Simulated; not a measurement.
# Fe2O6La2, r2SCAN: a self-consistent calculation at fixed positions

Program: an electronic-structure code (development build), plane waves with its own PAW datasets. The cell matches entry 1542144 of the Crystallography Open Database, at 0.960 times its volume per atom.

## Input

Lengths are in Å, energies in eV and positions fractional. Keys for the starting density, mixing and convergence are left out.

```yaml
crystal:
  lattice:
    - [7.67518139, 0.0, 0.0]
    - [0.0, 3.8375907, 0.0]
    - [0.0, 0.0, 3.8375907]
  atoms:
    - { symbol: Fe, position: [0.25, 0.5, 0.5] }
    - { symbol: Fe, position: [0.75, 0.5, 0.5] }
    - { symbol: O, position: [0.25, 0.5, 0.0] }
    - { symbol: O, position: [0.75, 0.5, 0.0] }
    - { symbol: O, position: [0.0, 0.5, 0.5] }
    - { symbol: O, position: [0.5, 0.5, 0.5] }
    - { symbol: O, position: [0.25, 0.0, 0.5] }
    - { symbol: O, position: [0.75, 0.0, 0.5] }
    - { symbol: La, position: [0.0, 0.0, 0.0] }
    - { symbol: La, position: [0.5, 0.0, 0.0] }
kpoints:
  mp_grid: { grid: [3, 5, 5], shift: [0.0, 0.5, 0.5] }
magnetization:
  spin_polarized: true
scf:
  occupations: { method: fermi_dirac }
hamiltonian:
  pseudopotentials: { kind: paw }
  xc: r2scan
basis:
  ecutwfc: 500
```

## Result

- Free energy: -24923.6748 eV per cell, -2492.3675 eV per atom (its zero depends on the PAW datasets)
- Energy extrapolated to zero smearing: -24923.6218 eV per cell
- Valence electrons: 90
- k-points at the start of the run: 38 (the crystal's symmetry wasn't imposed)
- Spin: collinear
- Total spin moment of the cell: about 7.6 μB

Electrons near each atom are the smooth valence density's integral over a sphere (radii in Å: Fe 1.40, O 0.95, La 1.40). The spheres may overlap, only waves up to 11 Å⁻¹ are summed, and the values aren't ionic charges. The spin moments are the program's own, from other spheres that don't overlap.

| Atom | Electrons | Spin moment, μB |
|---|---|---|
| Fe 1 | 16.83 | 3.16 |
| Fe 2 | 16.83 | 3.16 |
| O 3 | 5.78 | 0.12 |
| O 4 | 5.78 | 0.12 |
| O 5 | 5.78 | 0.10 |
| O 6 | 5.78 | 0.10 |
| O 7 | 5.78 | 0.12 |
| O 8 | 5.78 | 0.12 |
| La 9 | 8.08 | -0.01 |
| La 10 | 8.08 | -0.01 |

Long-wave Fourier components of the smooth valence density, as the integral over the cell of the density times exp(-iG·r), in electrons:

| h k l | d, Å | Re | Im |
|---|---|---|---|
| 0 0 1 | 3.838 | -24.2 | 0.00 |
| 0 1 0 | 3.838 | -24.2 | 0.00 |
| 2 0 0 | 3.838 | -24.2 | 0.00 |
| 0 1 1 | 2.714 | 19.4 | 0.00 |
| 0 1 -1 | 2.714 | 19.4 | 0.00 |
| 2 0 1 | 2.714 | 19.4 | 0.00 |
| 2 0 -1 | 2.714 | 19.4 | 0.00 |
| 2 1 0 | 2.714 | 19.4 | 0.00 |
| 2 -1 0 | 2.714 | 19.4 | 0.00 |
| 2 1 1 | 2.216 | 6.60 | 0.00 |
| 2 1 -1 | 2.216 | 6.60 | 0.00 |
| 2 -1 1 | 2.216 | 6.60 | 0.00 |
| 2 -1 -1 | 2.216 | 6.60 | 0.00 |
| 0 0 2 | 1.919 | 35.6 | 0.00 |

This state isn't known to be the ground state.
